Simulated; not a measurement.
# Zr2Au, PBE: a self-consistent calculation at fixed positions

Program: an electronic-structure code (development build), plane waves with its own PAW datasets. The cell is a crystal's, with a point defect. It was generated, and needn't be a real material.

## Input

Lengths are in Å, energies in eV and positions fractional. Keys for the starting density, mixing and convergence are left out.

```yaml
crystal:
  lattice:
    - [0.009368, 3.141307, 0.038477]
    - [3.270305, 0.009368, -0.031519]
    - [1.695227, 1.50772, -5.655789]
  atoms:
    - { symbol: Zr, position: [0.373901, 0.270314, 0.306302] }
    - { symbol: Au, position: [0.718886, 0.609549, 0.73739] }
    - { symbol: Zr, position: [0.003714, 0.971607, 0.960248] }
kpoints:
  mp_grid: { grid: [6, 6, 3], shift: [0.5, 0.0, 0.5] }
magnetization:
  spin_polarized: false
scf:
  occupations: { method: fermi_dirac }
  lower_state_search: "off"
hamiltonian:
  pseudopotentials: { kind: paw }
  xc: pbe
basis:
  ecutwfc: 420
```

## Result

- Free energy: -21516.2952 eV per cell, -7172.0984 eV per atom (its zero depends on the PAW datasets)
- Energy extrapolated to zero smearing: -21516.2656 eV per cell
- Valence electrons: 43
- k-points at the start of the run: 54
- Spin: not polarised

Electrons near each atom are the smooth valence density's integral over a sphere (radii in Å: Zr 1.40, Au 1.40). The spheres may overlap, only waves up to 11 Å⁻¹ are summed, and the values aren't ionic charges.

| Atom | Electrons |
|---|---|
| Zr 1 | 10.08 |
| Au 2 | 18.29 |
| Zr 3 | 10.66 |

Long-wave Fourier components of the smooth valence density, as its integral over the cell times exp(-iG·r), in electrons:

| h k l | d, Å | Re | Im |
|---|---|---|---|
| 0 0 1 | 5.657 | 4.76 | 9.67 |
| 0 1 1 | 3.158 | -6.79 | -4.52 |
| 0 1 0 | 3.125 | -4.00 | 2.70 |
| 1 0 0 | 3.045 | -0.42 | 7.25 |
| 1 0 1 | 3.007 | -8.00 | 3.54 |
| 0 0 2 | 2.829 | -10.3 | 4.47 |
| 0 1 2 | 2.495 | 15.3 | 1.11 |
| 0 1 -1 | 2.447 | 15.4 | 7.44 |
| 1 0 -1 | 2.443 | 17.7 | -1.98 |
| 1 0 2 | 2.385 | 11.2 | -6.18 |
| 1 1 1 | 2.272 | 15.2 | -0.65 |
| 1 -1 0 | 2.258 | 13.5 | -8.54 |
| 1 -1 -1 | 2.120 | -1.16 | -3.72 |
| 1 1 0 | 2.111 | -2.33 | -3.47 |

This state isn't known to be the ground state.
